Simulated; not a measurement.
# WRe2B2, LDA: a self-consistent calculation at fixed positions

Program: an electronic-structure code (development build), plane waves with its own PAW datasets. The cell is a crystal's, with a point defect. It was generated, and needn't be a real material.

## Input

Lengths are in Å, energies in eV and positions fractional. Keys for the starting density, mixing and convergence are left out.

```yaml
crystal:
  lattice:
    - [3.283191, -0.009407, -0.000543]
    - [1.662025, -7.120359, 0.026034]
    - [0.000526, 0.011736, -3.161812]
  atoms:
    - { symbol: W, position: [0.056997, 0.805209, 0.258891] }
    - { symbol: Re, position: [0.327045, 0.403848, 0.25276] }
    - { symbol: Re, position: [0.688436, 0.585691, 0.748121] }
    - { symbol: B, position: [0.448001, 0.071619, 0.175281] }
    - { symbol: B, position: [0.504466, 0.92022, 0.792367] }
kpoints:
  mp_grid: { grid: [6, 3, 6], shift: [0.5, 0.5, 0.0] }
magnetization:
  spin_polarized: false
scf:
  occupations: { method: fermi_dirac }
  lower_state_search: "off"
hamiltonian:
  pseudopotentials: { kind: paw }
  xc: lda
basis:
  ecutwfc: 420
```

## Result

- Free energy: -31640.9844 eV per cell, -6328.1969 eV per atom (its zero depends on the PAW datasets)
- Energy extrapolated to zero smearing: -31640.9238 eV per cell
- Valence electrons: 50
- k-points at the start of the run: 54
- Spin: not polarised

Electrons near each atom are the smooth valence density's integral over a sphere (radii in Å: W 1.40, Re 1.40, B 1.15). The spheres may overlap, only waves up to 11 Å⁻¹ are summed, and the values aren't ionic charges.

| Atom | Electrons |
|---|---|
| W 1 | 12.57 |
| Re 2 | 13.69 |
| Re 3 | 13.98 |
| B 4 | 2.75 |
| B 5 | 3.10 |

Long-wave Fourier components of the smooth valence density, as its integral over the cell times exp(-iG·r), in electrons:

| h k l | d, Å | Re | Im |
|---|---|---|---|
| 0 1 0 | 7.115 | -13.6 | 10.9 |
| 0 2 0 | 3.558 | 3.31 | 6.05 |
| 1 1 0 | 3.203 | -0.03 | 5.51 |
| 1 0 0 | 3.195 | -2.90 | -2.79 |
| 0 0 1 | 3.162 | 0.43 | -7.48 |
| 0 1 -1 | 2.897 | 3.90 | 2.09 |
| 0 1 1 | 2.881 | -2.02 | -2.88 |
| 1 2 0 | 2.707 | 4.59 | 5.33 |
| 1 -1 0 | 2.692 | 10.3 | -7.46 |
| 0 2 -1 | 2.372 | -12.5 | -4.99 |
| 0 3 0 | 2.372 | -2.83 | -2.46 |
| 0 2 1 | 2.355 | 13.5 | 4.39 |
| 1 1 -1 | 2.252 | -15.9 | 3.00 |
| 1 0 1 | 2.250 | -12.8 | -4.13 |

This state isn't known to be the ground state.
